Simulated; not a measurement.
# Cr4O6, PBE: a self-consistent calculation at fixed positions

Program: an electronic-structure code (development build), plane waves with its own PAW datasets. The cell is strained, with displaced atoms. It was generated, and needn't be a real material.

## Input

Lengths are in Å, energies in eV and positions fractional. Keys for the starting density, mixing and convergence are left out.

```yaml
crystal:
  lattice:
    - [2.402116, 4.436923, 0.153906]
    - [-2.319147, 4.38902, 0.020299]
    - [0.094417, -2.850086, 4.546613]
  atoms:
    - { symbol: Cr, position: [0.37174, 0.381238, 0.070123] }
    - { symbol: Cr, position: [0.153001, 0.133526, 0.431608] }
    - { symbol: Cr, position: [0.674253, 0.634353, 0.954967] }
    - { symbol: Cr, position: [0.871673, 0.808793, 0.553152] }
    - { symbol: O, position: [0.585865, 0.930354, 0.789852] }
    - { symbol: O, position: [0.29333, 0.565076, 0.774476] }
    - { symbol: O, position: [0.946548, 0.241341, 0.771998] }
    - { symbol: O, position: [0.395482, 0.089924, 0.251113] }
    - { symbol: O, position: [0.729926, 0.470411, 0.238027] }
    - { symbol: O, position: [0.071228, 0.78365, 0.232012] }
kpoints:
  mp_grid: { grid: [5, 5, 4], shift: [0.5, 0.0, 0.5] }
magnetization:
  spin_polarized: false
scf:
  occupations: { method: fermi_dirac }
  lower_state_search: "off"
hamiltonian:
  pseudopotentials: { kind: paw }
  xc: pbe
basis:
  ecutwfc: 420
```

## Result

- Free energy: -16914.9299 eV per cell, -1691.4930 eV per atom (its zero depends on the PAW datasets)
- Energy extrapolated to zero smearing: -16914.7192 eV per cell
- Valence electrons: 92
- k-points at the start of the run: 50
- Spin: not polarised

Electrons near each atom are the smooth valence density's integral over a sphere (radii in Å: Cr 1.40, O 0.95). The spheres may overlap, only waves up to 11 Å⁻¹ are summed, and the values aren't ionic charges.

| Atom | Electrons |
|---|---|
| Cr 1 | 14.58 |
| Cr 2 | 14.65 |
| Cr 3 | 14.98 |
| Cr 4 | 13.88 |
| O 5 | 5.75 |
| O 6 | 5.73 |
| O 7 | 5.73 |
| O 8 | 5.75 |
| O 9 | 5.81 |
| O 10 | 5.84 |

Long-wave Fourier components of the smooth valence density, as its integral over the cell times exp(-iG·r), in electrons:

| h k l | d, Å | Re | Im |
|---|---|---|---|
| 0 0 1 | 4.597 | 3.94 | -2.88 |
| 1 1 -1 | 4.154 | 4.36 | 1.65 |
| 1 0 0 | 4.085 | 0.24 | -0.13 |
| 0 1 0 | 3.923 | -3.41 | 3.16 |
| 1 1 0 | 3.782 | -10.8 | -1.50 |
| 0 1 -1 | 3.588 | -13.6 | 0.15 |
| 1 0 -1 | 3.479 | -11.7 | 2.01 |
| 1 0 1 | 2.754 | -29.5 | 3.29 |
| 1 1 -2 | 2.666 | -28.7 | 3.29 |
| 0 1 1 | 2.609 | -26.5 | -0.82 |
| 2 1 -1 | 2.515 | 20.1 | -3.71 |
| 1 2 -1 | 2.475 | 16.1 | 3.56 |
| 1 1 1 | 2.380 | 1.37 | -0.36 |
| 1 -1 0 | 2.358 | 24.3 | -5.92 |

This state isn't known to be the ground state.
